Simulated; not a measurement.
# Sr2Al4H8, r2SCAN: a self-consistent calculation at fixed positions

Program: an electronic-structure code (development build), plane waves with its own PAW datasets. The cell is a known structure type with other elements put in, then strained and with its atoms displaced. It was generated, and needn't be a real material.

## Input

Lengths are in Å, energies in eV and positions fractional. Keys for the starting density, mixing and convergence are left out.

```yaml
crystal:
  lattice:
    - [-0.027271, 5.815586, 0.043476]
    - [5.811324, -0.027271, 0.023184]
    - [2.868826, 2.85065, -5.776922]
  atoms:
    - { symbol: Sr, position: [0.988272, 0.983318, 0.008267] }
    - { symbol: Sr, position: [0.764004, 0.246797, 0.507613] }
    - { symbol: Al, position: [0.25223, 0.235999, 0.515557] }
    - { symbol: Al, position: [0.981949, 0.483456, 0.02941] }
    - { symbol: Al, position: [0.504289, 0.01378, 0.984648] }
    - { symbol: Al, position: [0.751599, 0.768835, 0.472623] }
    - { symbol: H, position: [0.850383, 0.694482, 0.616105] }
    - { symbol: H, position: [0.453315, 0.807462, 0.088612] }
    - { symbol: H, position: [0.547186, 0.703011, 0.605551] }
    - { symbol: H, position: [0.455828, 0.115132, 0.093371] }
    - { symbol: H, position: [0.893391, 0.546499, 0.903098] }
    - { symbol: H, position: [0.30499, 0.125636, 0.402798] }
    - { symbol: H, position: [0.211397, 0.543106, 0.896017] }
    - { symbol: H, position: [0.29762, 0.461021, 0.408017] }
kpoints:
  mp_grid: { grid: [4, 4, 3], shift: [0.5, 0.0, 0.0] }
magnetization:
  spin_polarized: false
scf:
  occupations: { method: fermi_dirac, width: 0.1107 }
  lower_state_search: "off"
hamiltonian:
  pseudopotentials: { kind: paw }
  xc: r2scan
basis:
  ecutwfc: 500
```

## Result

- Free energy: -9368.4557 eV per cell, -669.1754 eV per atom (its zero depends on the PAW datasets)
- Energy extrapolated to zero smearing: -9368.3165 eV per cell
- Valence electrons: 40
- k-points at the start of the run: 24
- Spin: not polarised

Electrons near each atom are the smooth valence density's integral over a sphere (radii in Å: Sr 1.40, Al 1.40, H 0.66). The spheres may overlap, only waves up to 11 Å⁻¹ are summed, and the values aren't ionic charges.

| Atom | Electrons |
|---|---|
| Sr 1 | 8.28 |
| Sr 2 | 8.27 |
| Al 3 | 3.23 |
| Al 4 | 3.23 |
| Al 5 | 3.41 |
| Al 6 | 3.22 |
| H 7 | 0.82 |
| H 8 | 0.92 |
| H 9 | 0.90 |
| H 10 | 0.91 |
| H 11 | 0.89 |
| H 12 | 0.88 |
| H 13 | 0.85 |
| H 14 | 0.87 |

Long-wave Fourier components of the smooth valence density, as its integral over the cell times exp(-iG·r), in electrons:

| h k l | d, Å | Re | Im |
|---|---|---|---|
| 0 0 1 | 5.810 | 0.10 | -0.11 |
| 1 0 0 | 5.232 | 6.11 | 6.46 |
| 0 1 0 | 5.214 | 6.12 | -5.15 |
| 0 1 1 | 5.181 | 5.79 | 5.90 |
| 1 0 1 | 5.169 | 5.06 | -5.58 |
| 1 -1 0 | 4.130 | -0.11 | 0.38 |
| 1 1 1 | 4.091 | -0.08 | 1.50 |
| 1 -1 -1 | 3.374 | 4.74 | -0.48 |
| 1 1 0 | 3.371 | 4.34 | 0.47 |
| 1 -1 1 | 3.358 | 4.47 | -1.16 |
| 1 1 2 | 3.320 | 4.57 | -0.38 |
| 1 0 -1 | 3.246 | 5.85 | -5.32 |
| 0 1 -1 | 3.235 | 5.75 | 6.92 |
| 0 1 2 | 3.211 | 5.87 | -6.20 |

This state isn't known to be the ground state.
